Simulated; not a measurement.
# CaCe2Sb2, PBE: a self-consistent calculation at fixed positions

Program: an electronic-structure code (development build), plane waves with its own PAW datasets. The cell is a known structure type with other elements put in, then strained and with its atoms displaced. It was generated, and needn't be a real material.

## Input

Lengths are in Å, energies in eV and positions fractional. Keys for the starting density, mixing and convergence are left out.

```yaml
crystal:
  lattice:
    - [5.135244, 0.013932, -0.116239]
    - [-2.555556, 4.468137, 0.02778]
    - [-0.189076, -0.056984, 8.324139]
  atoms:
    - { symbol: Ca, position: [0.006164, 0.995178, 0.997678] }
    - { symbol: Ce, position: [0.327736, 0.68135, 0.636207] }
    - { symbol: Ce, position: [0.647212, 0.317535, 0.359553] }
    - { symbol: Sb, position: [0.352718, 0.682389, 0.24921] }
    - { symbol: Sb, position: [0.678204, 0.336937, 0.753245] }
kpoints:
  mp_grid: { grid: [4, 4, 2], shift: [0.0, 0.0, 0.5] }
magnetization:
  spin_polarized: true
scf:
  occupations: { method: fermi_dirac }
hamiltonian:
  pseudopotentials: { kind: paw }
  xc: pbe
basis:
  ecutwfc: 420
```

## Result

- Free energy: -27940.1063 eV per cell, -5588.0213 eV per atom (its zero depends on the PAW datasets)
- Energy extrapolated to zero smearing: -27939.8646 eV per cell
- Valence electrons: 64
- k-points at the start of the run: 16
- Spin: collinear
- Total spin moment of the cell: about 3.9 μB

Electrons near each atom are the smooth valence density's integral over a sphere (radii in Å: Ca 1.40, Ce 1.40, Sb 1.40). The spheres may overlap, only waves up to 11 Å⁻¹ are summed, and the values aren't ionic charges. The spin moments are the program's own, from other spheres that don't overlap.

| Atom | Electrons | Spin moment, μB |
|---|---|---|
| Ca 1 | 8.26 | 0.06 |
| Ce 2 | 9.36 | 1.32 |
| Ce 3 | 9.38 | 1.29 |
| Sb 4 | 13.25 | -0.03 |
| Sb 5 | 13.23 | -0.03 |

Long-wave Fourier components of the smooth valence density, as its integral over the cell times exp(-iG·r), in electrons:

| h k l | d, Å | Re | Im |
|---|---|---|---|
| 0 0 1 | 8.317 | -4.14 | -0.05 |
| 0 1 0 | 4.475 | -9.81 | 0.86 |
| 1 0 0 | 4.461 | -12.9 | 0.26 |
| 1 -1 0 | 4.442 | -12.8 | -0.68 |
| 0 0 2 | 4.159 | -17.7 | 0.50 |
| 1 0 -1 | 4.009 | 21.4 | -2.32 |
| 1 -1 -1 | 3.972 | 1.01 | 0.81 |
| 0 1 -1 | 3.963 | 0.09 | 1.02 |
| 0 1 1 | 3.919 | 20.1 | -1.11 |
| 1 -1 1 | 3.866 | 21.2 | -1.52 |
| 1 0 1 | 3.858 | 0.98 | 2.97 |
| 1 0 -2 | 3.114 | 24.6 | -0.71 |
| 1 -1 -2 | 3.086 | 7.43 | -1.09 |
| 0 1 -2 | 3.067 | 5.75 | -0.17 |

This state isn't known to be the ground state. An open f shell has many self-consistent states, and a run often ends in a higher one.
